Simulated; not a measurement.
# Ag2Te2, a composed functional: a self-consistent calculation at fixed positions

Program: an electronic-structure code (development build), plane waves with its own PAW datasets. The cell is a known structure type with other elements put in, then strained and with its atoms displaced. It was generated, and needn't be a real material.

## Input

Lengths are in Å, energies in eV and positions fractional. Keys for the starting density, mixing and convergence are left out.

```yaml
crystal:
  lattice:
    - [2.169276, 3.785935, -0.014098]
    - [-2.292291, 3.856958, 0.027319]
    - [-0.056576, 0.010427, 5.930845]
  atoms:
    - { symbol: Ag, position: [0.936385, 0.010998, 0.971124] }
    - { symbol: Ag, position: [0.886429, 0.051401, 0.49915] }
    - { symbol: Te, position: [0.383724, 0.293561, 0.293185] }
    - { symbol: Te, position: [0.686095, 0.687597, 0.773699] }
kpoints:
  mp_grid: { grid: [5, 5, 3], shift: [0.5, 0.5, 0.5] }
magnetization:
  spin_polarized: false
scf:
  occupations: { method: fermi_dirac }
  lower_state_search: "off"
hamiltonian:
  pseudopotentials: { kind: paw }
  xc: { exchange: { pbe: 0.33, slater: 0.67 }, correlation: lda }
basis:
  ecutwfc: 420
```

## Result

- Free energy: -28831.2607 eV per cell, -7207.8152 eV per atom (its zero depends on the PAW datasets)
- Energy extrapolated to zero smearing: -28831.2038 eV per cell
- Valence electrons: 70
- k-points at the start of the run: 38
- Spin: not polarised

Electrons near each atom are the smooth valence density's integral over a sphere (radii in Å: Ag 1.40, Te 1.40). The spheres may overlap, only waves up to 11 Å⁻¹ are summed, and the values aren't ionic charges.

| Atom | Electrons |
|---|---|
| Ag 1 | 18.13 |
| Ag 2 | 18.35 |
| Te 3 | 14.27 |
| Te 4 | 14.15 |

Long-wave Fourier components of the smooth valence density, as the integral over the cell of the density times exp(-iG·r), in electrons:

| h k l | d, Å | Re | Im |
|---|---|---|---|
| 0 0 1 | 5.930 | -1.89 | 3.29 |
| 0 1 0 | 3.906 | 21.2 | -6.12 |
| 1 1 0 | 3.820 | 14.4 | 12.4 |
| 1 0 0 | 3.799 | 11.6 | 18.0 |
| 0 1 1 | 3.289 | -17.8 | 8.52 |
| 0 1 -1 | 3.235 | 18.8 | 6.11 |
| 1 0 -1 | 3.220 | 19.7 | -5.93 |
| 1 1 1 | 3.216 | 15.0 | -4.70 |
| 1 1 -1 | 3.207 | -14.6 | -3.76 |
| 1 0 1 | 3.178 | -12.8 | 4.89 |
| 0 0 2 | 2.965 | 7.30 | 12.2 |
| 0 1 2 | 2.382 | 25.8 | -2.46 |
| 1 0 -2 | 2.354 | 24.7 | 8.39 |
| 1 1 2 | 2.346 | 22.8 | 6.78 |

This state isn't known to be the ground state.
